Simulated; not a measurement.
# Eu4Sn4Si4Ga, r2SCAN: a self-consistent calculation at fixed positions

Program: an electronic-structure code (development build), plane waves with its own PAW datasets. The cell is a crystal's, with a point defect. It was generated, and needn't be a real material.

## Input

Lengths are in Å, energies in eV and positions fractional. Keys for the starting density, mixing and convergence are left out.

```yaml
crystal:
  lattice:
    - [8.299803, -0.005702, 0.00311]
    - [-0.003421, 4.984368, 0.004331]
    - [0.003366, 0.007811, 8.957471]
  atoms:
    - { symbol: Eu, position: [0.013798, 0.256079, 0.69319] }
    - { symbol: Eu, position: [0.483292, 0.750535, 0.20188] }
    - { symbol: Eu, position: [0.506452, 0.253312, 0.811354] }
    - { symbol: Eu, position: [0.990001, 0.745583, 0.310486] }
    - { symbol: Sn, position: [0.278962, 0.244956, 0.405361] }
    - { symbol: Sn, position: [0.228424, 0.760719, 0.894979] }
    - { symbol: Sn, position: [0.785942, 0.25408, 0.100816] }
    - { symbol: Sn, position: [0.726411, 0.760683, 0.607187] }
    - { symbol: Si, position: [0.150879, 0.239873, 0.073916] }
    - { symbol: Si, position: [0.349429, 0.749307, 0.563396] }
    - { symbol: Si, position: [0.653947, 0.250971, 0.422159] }
    - { symbol: Si, position: [0.846228, 0.753395, 0.93336] }
    - { symbol: Ga, position: [0.89472, 0.253702, 0.389451] }
kpoints:
  mp_grid: { grid: [2, 4, 2], shift: [0.5, 0.0, 0.5] }
magnetization:
  spin_polarized: false
scf:
  occupations: { method: fermi_dirac, width: 0.0895 }
  lower_state_search: standard
hamiltonian:
  pseudopotentials: { kind: paw }
  xc: r2scan
basis:
  ecutwfc: 500
```

## Result

- Free energy: -65591.1916 eV per cell, -5045.4763 eV per atom (its zero depends on the PAW datasets)
- Energy extrapolated to zero smearing: -65590.8780 eV per cell
- Valence electrons: 153
- k-points at the start of the run: 8
- Spin: not polarised

Electrons near each atom are the smooth valence density's integral over a sphere (radii in Å: Eu 1.40, Sn 1.40, Si 1.40, Ga 1.40). The spheres may overlap, only waves up to 11 Å⁻¹ are summed, and the values aren't ionic charges.

| Atom | Electrons |
|---|---|
| Eu 1 | 14.65 |
| Eu 2 | 14.62 |
| Eu 3 | 14.62 |
| Eu 4 | 14.79 |
| Sn 5 | 12.18 |
| Sn 6 | 12.16 |
| Sn 7 | 12.21 |
| Sn 8 | 12.14 |
| Si 9 | 2.87 |
| Si 10 | 2.90 |
| Si 11 | 3.39 |
| Si 12 | 2.88 |
| Ga 13 | 12.63 |

Long-wave Fourier components of the smooth valence density, as its integral over the cell times exp(-iG·r), in electrons:

| h k l | d, Å | Re | Im |
|---|---|---|---|
| 0 0 1 | 8.957 | -10.4 | -7.54 |
| 1 0 0 | 8.300 | 10.1 | 6.12 |
| 1 0 1 | 6.090 | -9.39 | -11.0 |
| 1 0 -1 | 6.086 | -19.1 | 0.93 |
| 0 1 0 | 4.984 | 0.41 | -11.2 |
| 0 0 2 | 4.479 | -18.1 | 12.6 |
| 0 1 1 | 4.359 | 10.8 | 7.93 |
| 0 1 -1 | 4.352 | -10.6 | 6.76 |
| 1 -1 0 | 4.276 | -7.30 | 8.17 |
| 1 1 0 | 4.270 | 5.67 | -9.81 |
| 2 0 0 | 4.150 | 9.18 | 13.7 |
| 1 0 2 | 3.943 | 26.4 | 6.72 |
| 1 0 -2 | 3.940 | -22.0 | -4.70 |
| 1 -1 -1 | 3.860 | -26.1 | -12.6 |

This state isn't known to be the ground state.
